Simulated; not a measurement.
# Eu4Pd4Ge4, a composed functional: a self-consistent calculation at fixed positions

Program: an electronic-structure code (development build), plane waves with its own PAW datasets. The cell is strained, with displaced atoms. It was generated, and needn't be a real material.

## Input

Lengths are in Å, energies in eV and positions fractional. Keys for the starting density, mixing and convergence are left out.

```yaml
crystal:
  lattice:
    - [6.069205, 0.072577, 0.087696]
    - [0.072049, 5.931252, 0.069933]
    - [-2.326707, 0.050956, 6.875517]
  atoms:
    - { symbol: Eu, position: [0.317734, 0.128761, 0.113399] }
    - { symbol: Eu, position: [0.174993, 0.635535, 0.388744] }
    - { symbol: Eu, position: [0.681551, 0.863512, 0.892644] }
    - { symbol: Eu, position: [0.825765, 0.366929, 0.615697] }
    - { symbol: Pd, position: [0.923787, 0.101759, 0.32318] }
    - { symbol: Pd, position: [0.568691, 0.600818, 0.17921] }
    - { symbol: Pd, position: [0.071015, 0.908017, 0.692533] }
    - { symbol: Pd, position: [0.427567, 0.392508, 0.810322] }
    - { symbol: Ge, position: [0.320048, 0.144381, 0.545668] }
    - { symbol: Ge, position: [0.182794, 0.626766, 0.939468] }
    - { symbol: Ge, position: [0.682218, 0.870821, 0.44127] }
    - { symbol: Ge, position: [0.814884, 0.374084, 0.061728] }
kpoints:
  mp_grid: { grid: [3, 3, 3], shift: [0.5, 0.0, 0.0] }
magnetization:
  spin_polarized: false
scf:
  occupations: { method: gaussian, width: 0.2288 }
  lower_state_search: "off"
hamiltonian:
  pseudopotentials: { kind: paw }
  xc: { exchange: b88, correlation: pbe }
basis:
  ecutwfc: 420
```

## Result

- Free energy: -80345.9426 eV per cell, -6695.4952 eV per atom (its zero depends on the PAW datasets)
- Energy extrapolated to zero smearing: -80344.4046 eV per cell
- Valence electrons: 196
- k-points at the start of the run: 14
- Spin: not polarised

Electrons near each atom are the smooth valence density's integral over a sphere (radii in Å: Eu 1.40, Pd 1.40, Ge 1.40). The spheres may overlap, only waves up to 11 Å⁻¹ are summed, and the values aren't ionic charges.

| Atom | Electrons |
|---|---|
| Eu 1 | 14.79 |
| Eu 2 | 14.75 |
| Eu 3 | 14.78 |
| Eu 4 | 14.78 |
| Pd 5 | 17.58 |
| Pd 6 | 17.57 |
| Pd 7 | 17.52 |
| Pd 8 | 17.55 |
| Ge 9 | 13.20 |
| Ge 10 | 13.27 |
| Ge 11 | 13.22 |
| Ge 12 | 13.27 |

Long-wave Fourier components of the smooth valence density, as its integral over the cell times exp(-iG·r), in electrons:

| h k l | d, Å | Re | Im |
|---|---|---|---|
| 0 0 1 | 6.907 | -0.06 | -0.12 |
| 0 1 0 | 5.929 | -0.15 | -1.47 |
| 1 0 0 | 5.775 | 0.49 | 0.21 |
| 1 0 -1 | 5.304 | -30.2 | -0.97 |
| 0 1 1 | 4.550 | -21.7 | 2.05 |
| 0 1 -1 | 4.449 | -23.3 | 3.28 |
| 1 1 0 | 4.201 | 13.4 | 0.55 |
| 1 -1 0 | 4.076 | 15.5 | 0.20 |
| 1 1 -1 | 3.973 | 20.4 | -2.57 |
| 1 -1 -1 | 3.933 | -19.0 | -2.92 |
| 1 0 1 | 3.882 | -9.37 | 1.30 |
| 1 0 -2 | 3.470 | -2.13 | -1.51 |
| 0 0 2 | 3.454 | 3.55 | 1.61 |
| 1 1 1 | 3.298 | -21.0 | -0.79 |

This state isn't known to be the ground state.
